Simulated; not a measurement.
# Bi2O6Al2, a composed functional: a self-consistent calculation at fixed positions

Program: an electronic-structure code (development build), plane waves with its own PAW datasets. The cell is strained, with displaced atoms. It was generated, and needn't be a real material.

## Input

Lengths are in Å, energies in eV and positions fractional. Keys for the starting density, mixing and convergence are left out.

```yaml
crystal:
  lattice:
    - [2.588976, 4.524681, -0.073697]
    - [-2.673875, 4.573697, -0.079455]
    - [0.033082, -3.10623, 4.463833]
  atoms:
    - { symbol: Bi, position: [0.987563, 0.012591, 0.003775] }
    - { symbol: Bi, position: [0.494225, 0.539423, 0.491351] }
    - { symbol: O, position: [0.54053, 0.41134, 0.880458] }
    - { symbol: O, position: [0.906648, 0.559882, 0.908437] }
    - { symbol: O, position: [0.457315, 0.94658, 0.90265] }
    - { symbol: O, position: [0.478511, 0.885177, 0.344608] }
    - { symbol: O, position: [0.946648, 0.952548, 0.347063] }
    - { symbol: O, position: [0.01496, 0.441728, 0.372192] }
    - { symbol: Al, position: [0.224954, 0.233307, 0.681947] }
    - { symbol: Al, position: [0.734931, 0.713589, 0.169381] }
kpoints:
  mp_grid: { grid: [4, 4, 4], shift: [0.5, 0.0, 0.5] }
magnetization:
  spin_polarized: false
scf:
  occupations: { method: fermi_dirac }
  lower_state_search: "off"
hamiltonian:
  pseudopotentials: { kind: paw }
  xc: { exchange: b88, correlation: lyp }
basis:
  ecutwfc: 420
```

## Result

- Free energy: -29349.9959 eV per cell, -2934.9996 eV per atom (its zero depends on the PAW datasets)
- Energy extrapolated to zero smearing: -29349.9959 eV per cell
- Valence electrons: 72
- k-points at the start of the run: 32
- Spin: not polarised

Electrons near each atom are the smooth valence density's integral over a sphere (radii in Å: Bi 1.40, O 0.95, Al 1.40). The spheres may overlap, only waves up to 11 Å⁻¹ are summed, and the values aren't ionic charges.

| Atom | Electrons |
|---|---|
| Bi 1 | 12.90 |
| Bi 2 | 12.80 |
| O 3 | 5.86 |
| O 4 | 5.91 |
| O 5 | 5.83 |
| O 6 | 5.89 |
| O 7 | 5.89 |
| O 8 | 5.85 |
| Al 9 | 2.97 |
| Al 10 | 6.11 |

Long-wave Fourier components of the smooth valence density, as its integral over the cell times exp(-iG·r), in electrons:

| h k l | d, Å | Re | Im |
|---|---|---|---|
| 0 0 1 | 4.411 | 3.17 | -3.86 |
| 1 1 -1 | 4.345 | -0.30 | 0.90 |
| 0 1 0 | 4.314 | -0.18 | 5.84 |
| 1 0 0 | 4.256 | -0.79 | 3.91 |
| 0 1 -1 | 3.805 | 9.50 | 3.16 |
| 1 0 -1 | 3.758 | 11.0 | 10.5 |
| 1 1 0 | 3.690 | 8.60 | -6.99 |
| 1 1 -2 | 2.719 | 8.00 | 3.45 |
| 0 1 1 | 2.661 | 12.2 | -7.33 |
| 1 0 1 | 2.650 | 6.96 | -3.01 |
| 1 2 -1 | 2.648 | 3.40 | -5.17 |
| 1 -1 0 | 2.631 | 7.03 | 1.01 |
| 2 1 -1 | 2.606 | 5.50 | -0.57 |
| 0 1 -2 | 2.311 | 0.13 | 1.84 |

This state isn't known to be the ground state.
